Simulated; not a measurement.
# CaInB2F6, r2SCAN: a self-consistent calculation at fixed positions

Program: an electronic-structure code (development build), plane waves with its own PAW datasets. The cell is a known structure type with other elements put in, at an estimated volume, with no exact symmetry. It was generated, and needn't be a real material.

## Input

Lengths are in Å, energies in eV and positions fractional. Keys for the starting density, mixing and convergence are left out.

```yaml
crystal:
  lattice:
    - [2.52891857, 4.43062791, -0.02046528]
    - [-2.45539916, 4.38818066, 0.06791046]
    - [-2.57741375, 1.47879703, 5.62033635]
  atoms:
    - { symbol: Ca, position: [0.968062, 0.026678, 0.947473] }
    - { symbol: In, position: [0.543317, 0.97615, 0.506692] }
    - { symbol: B, position: [0.24251, 0.516609, 0.714302] }
    - { symbol: B, position: [0.75146, 0.507757, 0.269835] }
    - { symbol: F, position: [0.50912, 0.255705, 0.701947] }
    - { symbol: F, position: [0.291836, 0.80153, 0.7119] }
    - { symbol: F, position: [0.94905, 0.50913, 0.74515] }
    - { symbol: F, position: [0.519431, 0.811202, 0.257631] }
    - { symbol: F, position: [0.693635, 0.253205, 0.273901] }
    - { symbol: F, position: [0.070392, 0.45986, 0.299668] }
kpoints:
  mp_grid: { grid: [4, 5, 3], shift: [0.5, 0.0, 0.5] }
magnetization:
  spin_polarized: false
scf:
  occupations: { method: fermi_dirac }
  lower_state_search: "off"
hamiltonian:
  pseudopotentials: { kind: paw }
  xc: r2scan
basis:
  ecutwfc: 500
```

## Result

- Free energy: -12598.7975 eV per cell, -1259.8798 eV per atom (its zero depends on the PAW datasets)
- Energy extrapolated to zero smearing: -12598.6910 eV per cell
- Valence electrons: 71
- k-points at the start of the run: 30
- Spin: not polarised

Electrons near each atom are the smooth valence density's integral over a sphere (radii in Å: Ca 1.40, In 1.40, B 1.15, F 0.96). The spheres may overlap, only waves up to 11 Å⁻¹ are summed, and the values aren't ionic charges.

| Atom | Electrons |
|---|---|
| Ca 1 | 8.50 |
| In 2 | 11.90 |
| B 3 | 4.35 |
| B 4 | 4.83 |
| F 5 | 6.94 |
| F 6 | 6.82 |
| F 7 | 6.87 |
| F 8 | 6.93 |
| F 9 | 6.86 |
| F 10 | 6.81 |

Long-wave Fourier components of the smooth valence density, as its integral over the cell times exp(-iG·r), in electrons:

| h k l | d, Å | Re | Im |
|---|---|---|---|
| 0 0 1 | 5.565 | -10.8 | 2.96 |
| 1 1 0 | 4.251 | -5.95 | 0.44 |
| 0 1 1 | 4.206 | -2.68 | 0.61 |
| 1 0 0 | 4.201 | -6.62 | 4.14 |
| 1 1 1 | 3.917 | 8.64 | 2.08 |
| 1 0 -1 | 3.912 | 5.69 | -2.95 |
| 0 1 0 | 3.772 | 4.07 | -1.24 |
| 0 1 2 | 3.053 | 22.5 | 0.93 |
| 1 1 -1 | 3.014 | 17.8 | -6.11 |
| 1 0 1 | 2.981 | 21.3 | 2.89 |
| 0 0 2 | 2.783 | -18.6 | 1.89 |
| 1 0 -2 | 2.686 | 4.01 | -6.79 |
| 1 1 2 | 2.676 | 1.21 | 2.87 |
| 0 1 -1 | 2.594 | 0.81 | -1.78 |

This state isn't known to be the ground state.
